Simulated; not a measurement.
# PrGaRh3, r2SCAN: a self-consistent calculation at fixed positions

Program: an electronic-structure code (development build), plane waves with its own PAW datasets. The cell is a known structure type with other elements put in, then strained and with its atoms displaced. It was generated, and needn't be a real material.

## Input

Lengths are in Å, energies in eV and positions fractional. Keys for the starting density, mixing and convergence are left out.

```yaml
crystal:
  lattice:
    - [4.403077, -0.019585, -0.024021]
    - [-0.019585, 4.393766, 0.035679]
    - [-0.024021, 0.035679, 4.463735]
  atoms:
    - { symbol: Pr, position: [0.021294, 0.999226, 0.969349] }
    - { symbol: Ga, position: [0.518539, 0.491435, 0.492485] }
    - { symbol: Rh, position: [0.977279, 0.495533, 0.531881] }
    - { symbol: Rh, position: [0.494418, 0.015506, 0.507677] }
    - { symbol: Rh, position: [0.526339, 0.506926, 0.989937] }
kpoints:
  mp_grid: { grid: [4, 4, 4], shift: [0.5, 0.0, 0.0] }
magnetization:
  spin_polarized: false
scf:
  occupations: { method: cold, width: 0.1949 }
  lower_state_search: standard
hamiltonian:
  pseudopotentials: { kind: paw }
  xc: r2scan
basis:
  ecutwfc: 500
```

## Result

- Free energy: -29983.5836 eV per cell, -5996.7167 eV per atom (its zero depends on the PAW datasets)
- Energy extrapolated to zero smearing: -29983.5520 eV per cell
- Valence electrons: 77
- k-points at the start of the run: 32
- Spin: not polarised

Electrons near each atom are the smooth valence density's integral over a sphere (radii in Å: Pr 1.40, Ga 1.40, Rh 1.40). The spheres may overlap, only waves up to 11 Å⁻¹ are summed, and the values aren't ionic charges.

| Atom | Electrons |
|---|---|
| Pr 1 | 10.36 |
| Ga 2 | 14.18 |
| Rh 3 | 16.65 |
| Rh 4 | 16.56 |
| Rh 5 | 16.49 |

Long-wave Fourier components of the smooth valence density, as its integral over the cell times exp(-iG·r), in electrons:

| h k l | d, Å | Re | Im |
|---|---|---|---|
| 0 0 1 | 4.463 | -15.9 | 5.41 |
| 1 0 0 | 4.403 | -15.9 | 3.86 |
| 0 1 0 | 4.393 | -16.0 | -1.67 |
| 0 1 1 | 3.156 | 3.83 | 1.64 |
| 1 0 -1 | 3.151 | 4.49 | -3.77 |
| 1 -1 0 | 3.124 | 3.87 | -6.53 |
| 1 0 1 | 3.118 | 4.02 | 1.34 |
| 0 1 -1 | 3.106 | 3.65 | 3.21 |
| 1 1 0 | 3.096 | 3.81 | -4.83 |
| 1 -1 -1 | 2.582 | 23.1 | 3.30 |
| 1 1 1 | 2.549 | 23.3 | -2.20 |
| 1 1 -1 | 2.540 | 22.2 | 0.33 |
| 1 -1 1 | 2.537 | 23.3 | 0.75 |
| 0 0 2 | 2.232 | 33.2 | -0.91 |

This state isn't known to be the ground state.
